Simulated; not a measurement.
# In2N2, r2SCAN: a self-consistent calculation at fixed positions

Program: an electronic-structure code (development build), plane waves with its own PAW datasets. The cell is a known structure type with other elements put in, at an estimated volume. It was generated, and needn't be a real material.

## Input

Lengths are in Å, energies in eV and positions fractional. Keys for the starting density, mixing and convergence are left out.

```yaml
crystal:
  lattice:
    - [0.0, 3.304864, 3.304864]
    - [3.304864, 0.0, 3.304864]
    - [3.304864, 3.304864, 0.0]
  atoms:
    - { symbol: In, position: [0.5, 0.5, 0.5] }
    - { symbol: In, position: [0.75, 0.75, 0.75] }
    - { symbol: "N", position: [0.0, 0.0, 0.0] }
    - { symbol: "N", position: [0.25, 0.25, 0.25] }
kpoints:
  mp_grid: { grid: [5, 5, 5], shift: [0.0, 0.0, 0.0] }
magnetization:
  spin_polarized: false
scf:
  occupations: { method: gaussian, width: 0.2893 }
  lower_state_search: "off"
hamiltonian:
  pseudopotentials: { kind: paw }
  xc: r2scan
basis:
  ecutwfc: 500
```

## Result

- Free energy: -11984.4538 eV per cell, -2996.1135 eV per atom (its zero depends on the PAW datasets)
- Energy extrapolated to zero smearing: -11984.3775 eV per cell
- Valence electrons: 36
- k-points at the start of the run: 10
- Spin: not polarised

Electrons near each atom are the smooth valence density's integral over a sphere (radii in Å: In 1.40, N 1.02). The spheres may overlap, only waves up to 11 Å⁻¹ are summed, and the values aren't ionic charges.

| Atom | Electrons |
|---|---|
| In 1 | 11.32 |
| In 2 | 11.32 |
| N 3 | 4.24 |
| N 4 | 4.24 |

Long-wave Fourier components of the smooth valence density, as the integral over the cell of the density times exp(-iG·r), in electrons:

| h k l | d, Å | Re | Im |
|---|---|---|---|
| 0 0 1 | 3.816 | -5.02 | 5.02 |
| 0 1 0 | 3.816 | -5.02 | 5.02 |
| 1 0 0 | 3.816 | -5.02 | 5.02 |
| 1 1 1 | 3.816 | -5.02 | -5.02 |
| 0 1 -1 | 2.337 | 16.6 | 0.00 |
| 1 0 -1 | 2.337 | 16.6 | 0.00 |
| 1 1 2 | 2.337 | 16.6 | 0.00 |
| 1 -1 0 | 2.337 | 16.6 | 0.00 |
| 1 2 1 | 2.337 | 16.6 | 0.00 |
| 2 1 1 | 2.337 | 16.6 | 0.00 |
| 0 1 2 | 1.993 | -2.88 | -2.88 |
| 0 2 1 | 1.993 | -2.88 | -2.88 |
| 1 0 2 | 1.993 | -2.88 | -2.88 |
| 1 1 -1 | 1.993 | -2.88 | 2.88 |

This state isn't known to be the ground state.
